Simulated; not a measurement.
# Bi4Co2O8, r2SCAN: a self-consistent calculation at fixed positions

Program: an electronic-structure code (development build), plane waves with its own PAW datasets. The cell is a known structure type with other elements put in, at an estimated volume. It was generated, and needn't be a real material.

## Input

Lengths are in Å, energies in eV and positions fractional. Keys for the starting density, mixing and convergence are left out.

```yaml
crystal:
  lattice:
    - [0.0, 0.0, 5.93001736]
    - [4.32683498, -4.32683498, 2.96500868]
    - [4.32683498, 4.32683498, -2.96500868]
  atoms:
    - { symbol: Bi, position: [0.3222, 0.8556, 0.5] }
    - { symbol: Bi, position: [0.1778, 0.5, 0.8556] }
    - { symbol: Bi, position: [0.6778, 0.1444, 0.5] }
    - { symbol: Bi, position: [0.8222, 0.5, 0.1444] }
    - { symbol: Co, position: [0.1699, 0.0, 0.0] }
    - { symbol: Co, position: [0.6699, 0.0, 0.0] }
    - { symbol: O, position: [0.248, 0.112, 0.308] }
    - { symbol: O, position: [0.36, 0.692, 0.112] }
    - { symbol: O, position: [0.052, 0.888, 0.692] }
    - { symbol: O, position: [0.94, 0.308, 0.888] }
    - { symbol: O, position: [0.748, 0.692, 0.888] }
    - { symbol: O, position: [0.86, 0.888, 0.308] }
    - { symbol: O, position: [0.552, 0.308, 0.112] }
    - { symbol: O, position: [0.44, 0.112, 0.692] }
kpoints:
  mp_grid: { grid: [4, 3, 3], shift: [0.5, 0.5, 0.5] }
magnetization:
  spin_polarized: false
scf:
  occupations: { method: gaussian, width: 0.1176 }
  lower_state_search: "off"
hamiltonian:
  pseudopotentials: { kind: paw }
  xc: r2scan
basis:
  ecutwfc: 500
```

## Result

- Free energy: -64447.9726 eV per cell, -4603.4266 eV per atom (its zero depends on the PAW datasets)
- Energy extrapolated to zero smearing: -64447.9629 eV per cell
- Valence electrons: 142
- k-points at the start of the run: 12
- Spin: not polarised

Electrons near each atom are the smooth valence density's integral over a sphere (radii in Å: Bi 1.40, Co 1.39, O 0.95). The spheres may overlap, only waves up to 11 Å⁻¹ are summed, and the values aren't ionic charges.

| Atom | Electrons |
|---|---|
| Bi 1 | 12.71 |
| Bi 2 | 12.71 |
| Bi 3 | 12.71 |
| Bi 4 | 12.71 |
| Co 5 | 16.69 |
| Co 6 | 16.69 |
| O 7 | 5.66 |
| O 8 | 5.66 |
| O 9 | 5.66 |
| O 10 | 5.66 |
| O 11 | 5.66 |
| O 12 | 5.66 |
| O 13 | 5.66 |
| O 14 | 5.66 |

Long-wave Fourier components of the smooth valence density, as its integral over the cell times exp(-iG·r), in electrons:

| h k l | d, Å | Re | Im |
|---|---|---|---|
| 0 0 1 | 6.119 | 30.9 | 0.00 |
| 0 1 0 | 6.119 | 30.9 | 0.00 |
| 0 1 1 | 4.327 | -8.44 | 0.00 |
| 0 1 -1 | 4.327 | -8.44 | 0.00 |
| 1 0 1 | 3.241 | 16.9 | 9.82 |
| 1 0 -2 | 3.241 | -16.9 | -9.82 |
| 1 1 1 | 3.241 | -16.9 | -9.82 |
| 1 1 -2 | 3.241 | 16.9 | 9.82 |
| 1 2 0 | 3.241 | 16.9 | 9.82 |
| 1 2 -1 | 3.241 | -16.9 | -9.82 |
| 1 -1 0 | 3.241 | -16.9 | -9.82 |
| 1 -1 -1 | 3.241 | 16.9 | 9.82 |
| 0 0 2 | 3.059 | 26.4 | 0.00 |
| 0 2 0 | 3.059 | 26.4 | 0.00 |

This state isn't known to be the ground state.
